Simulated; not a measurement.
# Rh3YB, PBE: a self-consistent calculation at fixed positions

Program: an electronic-structure code (development build), plane waves with its own PAW datasets. The cell is a known structure type with other elements put in, at an estimated volume. It was generated, and needn't be a real material.

## Input

Lengths are in Å, energies in eV and positions fractional. Keys for the starting density, mixing and convergence are left out.

```yaml
crystal:
  lattice:
    - [4.140611, 0.0, 0.0]
    - [0.0, 4.140611, 0.0]
    - [0.0, 0.0, 4.140611]
  atoms:
    - { symbol: Rh, position: [0.0, 0.5, 0.5] }
    - { symbol: Rh, position: [0.5, 0.0, 0.5] }
    - { symbol: Rh, position: [0.5, 0.5, 0.0] }
    - { symbol: "Y", position: [0.0, 0.0, 0.0] }
    - { symbol: B, position: [0.5, 0.5, 0.5] }
kpoints:
  mp_grid: { grid: [4, 4, 4], shift: [0.0, 0.0, 0.0] }
magnetization:
  spin_polarized: false
scf:
  occupations: { method: fermi_dirac }
  lower_state_search: "off"
hamiltonian:
  pseudopotentials: { kind: paw }
  xc: pbe
basis:
  ecutwfc: 420
```

## Result

- Free energy: -23217.1502 eV per cell, -4643.4300 eV per atom (its zero depends on the PAW datasets)
- Energy extrapolated to zero smearing: -23217.1131 eV per cell
- Valence electrons: 65
- k-points at the start of the run: 10
- Spin: not polarised

Electrons near each atom are the smooth valence density's integral over a sphere (radii in Å: Rh 1.40, Y 1.40, B 1.15). The spheres may overlap, only waves up to 11 Å⁻¹ are summed, and the values aren't ionic charges.

| Atom | Electrons |
|---|---|
| Rh 1 | 16.55 |
| Rh 2 | 16.55 |
| Rh 3 | 16.55 |
| Y 4 | 9.05 |
| B 5 | 3.55 |

Long-wave Fourier components of the smooth valence density, as its integral over the cell times exp(-iG·r), in electrons:

| h k l | d, Å | Re | Im |
|---|---|---|---|
| 0 0 1 | 4.141 | -8.00 | 0.00 |
| 0 1 0 | 4.141 | -8.00 | 0.00 |
| 1 0 0 | 4.141 | -8.00 | 0.00 |
| 0 1 1 | 2.928 | -4.10 | 0.00 |
| 0 1 -1 | 2.928 | -4.10 | 0.00 |
| 1 0 1 | 2.928 | -4.10 | 0.00 |
| 1 0 -1 | 2.928 | -4.10 | 0.00 |
| 1 1 0 | 2.928 | -4.10 | 0.00 |
| 1 -1 0 | 2.928 | -4.10 | 0.00 |
| 1 1 1 | 2.391 | 28.4 | 0.00 |
| 1 1 -1 | 2.391 | 28.4 | 0.00 |
| 1 -1 1 | 2.391 | 28.4 | 0.00 |
| 1 -1 -1 | 2.391 | 28.4 | 0.00 |
| 0 0 2 | 2.070 | 24.6 | 0.00 |

This state isn't known to be the ground state.
